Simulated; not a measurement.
# FPb, PBE: a self-consistent calculation at fixed positions

Program: an electronic-structure code (development build), plane waves with its own PAW datasets. The system is an isolated atom, molecule or cluster in a periodic box.

## Input

Lengths are in Å, energies in eV and positions fractional. Keys for the starting density, mixing and convergence are left out.

```yaml
crystal:
  lattice:
    - [7.388913, 0.0, 0.0]
    - [0.0, 5.985423, 0.0]
    - [0.0, 0.0, 8.169221]
  atoms:
    - { symbol: F, position: [0.917499, 0.591426, 0.414644] }
    - { symbol: Pb, position: [0.737642, 0.57185, 0.174997] }
kpoints:
  mp_grid: { grid: [1, 1, 1], shift: [0.0, 0.0, 0.0] }
magnetization:
  spin_polarized: false
scf:
  occupations: { method: fermi_dirac }
  lower_state_search: "off"
hamiltonian:
  pseudopotentials: { kind: paw }
  xc: pbe
basis:
  ecutwfc: 420
```

## Result

- Free energy: -12712.4770 eV per cell, -6356.2385 eV per atom (its zero depends on the PAW datasets)
- Energy extrapolated to zero smearing: -12712.3717 eV per cell
- Valence electrons: 21
- k-points at the start of the run: 1
- Spin: not polarised

Electrons near each atom are the smooth valence density's integral over a sphere (radii in Å: F 0.96, Pb 1.40). The spheres may overlap, only waves up to 11 Å⁻¹ are summed, and the values aren't ionic charges.

| Atom | Electrons |
|---|---|
| F 1 | 6.57 |
| Pb 2 | 11.78 |

Long-wave Fourier components of the smooth valence density, as its integral over the cell times exp(-iG·r), in electrons:

| h k l | d, Å | Re | Im |
|---|---|---|---|
| 0 0 1 | 8.169 | -0.55 | -14.6 |
| 1 0 0 | 7.389 | 5.21 | 15.5 |
| 0 1 0 | 5.985 | -16.1 | 8.74 |
| 1 0 1 | 5.480 | 6.02 | -0.04 |
| 1 0 -1 | 5.480 | -16.8 | 4.31 |
| 0 1 1 | 4.828 | 6.35 | 10.3 |
| 0 1 -1 | 4.828 | -5.48 | -12.2 |
| 1 1 0 | 4.651 | -10.3 | -9.24 |
| 1 -1 0 | 4.651 | 2.22 | -14.7 |
| 0 0 2 | 4.085 | -2.52 | -2.22 |
| 1 1 1 | 4.042 | -3.94 | 1.89 |
| 1 1 -1 | 4.042 | 11.5 | -10.6 |
| 1 -1 1 | 4.042 | -5.48 | -1.83 |
| 1 -1 -1 | 4.042 | 14.8 | 3.84 |

This state isn't known to be the ground state.
